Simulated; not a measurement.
# Se4Sn4Ge, a composed functional: a self-consistent calculation at fixed positions

Program: an electronic-structure code (development build), plane waves with its own PAW datasets. The cell is a crystal's, with a point defect. It was generated, and needn't be a real material.

## Input

Lengths are in Å, energies in eV and positions fractional. Keys for the starting density, mixing and convergence are left out.

```yaml
crystal:
  lattice:
    - [12.092447, -0.034069, -0.029662]
    - [-0.012543, 4.432618, -0.009361]
    - [-0.01158, -0.009927, 4.656834]
  atoms:
    - { symbol: Se, position: [0.855157, 0.212772, 0.458231] }
    - { symbol: Se, position: [0.635153, 0.725977, 0.979544] }
    - { symbol: Se, position: [0.368177, 0.268294, 0.035397] }
    - { symbol: Se, position: [0.137864, 0.765849, 0.532436] }
    - { symbol: Sn, position: [0.11999, 0.21138, 0.134477] }
    - { symbol: Sn, position: [0.398122, 0.776106, 0.590477] }
    - { symbol: Sn, position: [0.619019, 0.297814, 0.419911] }
    - { symbol: Sn, position: [0.878574, 0.722014, 0.889633] }
    - { symbol: Ge, position: [0.729943, 0.184595, 0.971053] }
kpoints:
  mp_grid: { grid: [2, 4, 4], shift: [0.0, 0.0, 0.5] }
magnetization:
  spin_polarized: false
scf:
  occupations: { method: fermi_dirac }
  lower_state_search: "off"
hamiltonian:
  pseudopotentials: { kind: paw }
  xc: { exchange: r2scan, correlation: pbe }
total_charge: 1
basis:
  ecutwfc: 500
```

## Result

- Free energy: -50373.1406 eV per cell, -5597.0156 eV per atom (its zero depends on the PAW datasets)
- Energy extrapolated to zero smearing: -50373.0907 eV per cell
- Valence electrons: 133
- k-points at the start of the run: 16
- Spin: not polarised

Electrons near each atom are the smooth valence density's integral over a sphere (radii in Å: Se 1.40, Sn 1.40, Ge 1.40). The spheres may overlap, only waves up to 11 Å⁻¹ are summed, and the values aren't ionic charges.

| Atom | Electrons |
|---|---|
| Se 1 | 14.92 |
| Se 2 | 15.11 |
| Se 3 | 14.83 |
| Se 4 | 14.87 |
| Sn 5 | 11.87 |
| Sn 6 | 11.80 |
| Sn 7 | 12.09 |
| Sn 8 | 11.92 |
| Ge 9 | 13.12 |

Long-wave Fourier components of the smooth valence density, as its integral over the cell times exp(-iG·r), in electrons:

| h k l | d, Å | Re | Im |
|---|---|---|---|
| 1 0 0 | 12.092 | -3.99 | 15.2 |
| 2 0 0 | 6.046 | -15.4 | -3.80 |
| 0 0 1 | 4.657 | 8.75 | -0.47 |
| 0 1 0 | 4.433 | 4.73 | -9.97 |
| 1 0 -1 | 4.353 | -6.54 | 12.5 |
| 1 0 1 | 4.338 | -14.2 | 9.64 |
| 1 -1 0 | 4.169 | -4.16 | -1.79 |
| 1 1 0 | 4.154 | 15.6 | 0.99 |
| 3 0 0 | 4.031 | -1.12 | -14.3 |
| 2 0 -1 | 3.698 | 2.00 | -0.14 |
| 2 0 1 | 3.680 | -22.2 | -1.17 |
| 2 -1 0 | 3.584 | -13.4 | -10.4 |
| 2 1 0 | 3.565 | 4.72 | 12.8 |
| 0 1 -1 | 3.217 | 25.9 | -8.15 |

This state isn't known to be the ground state.
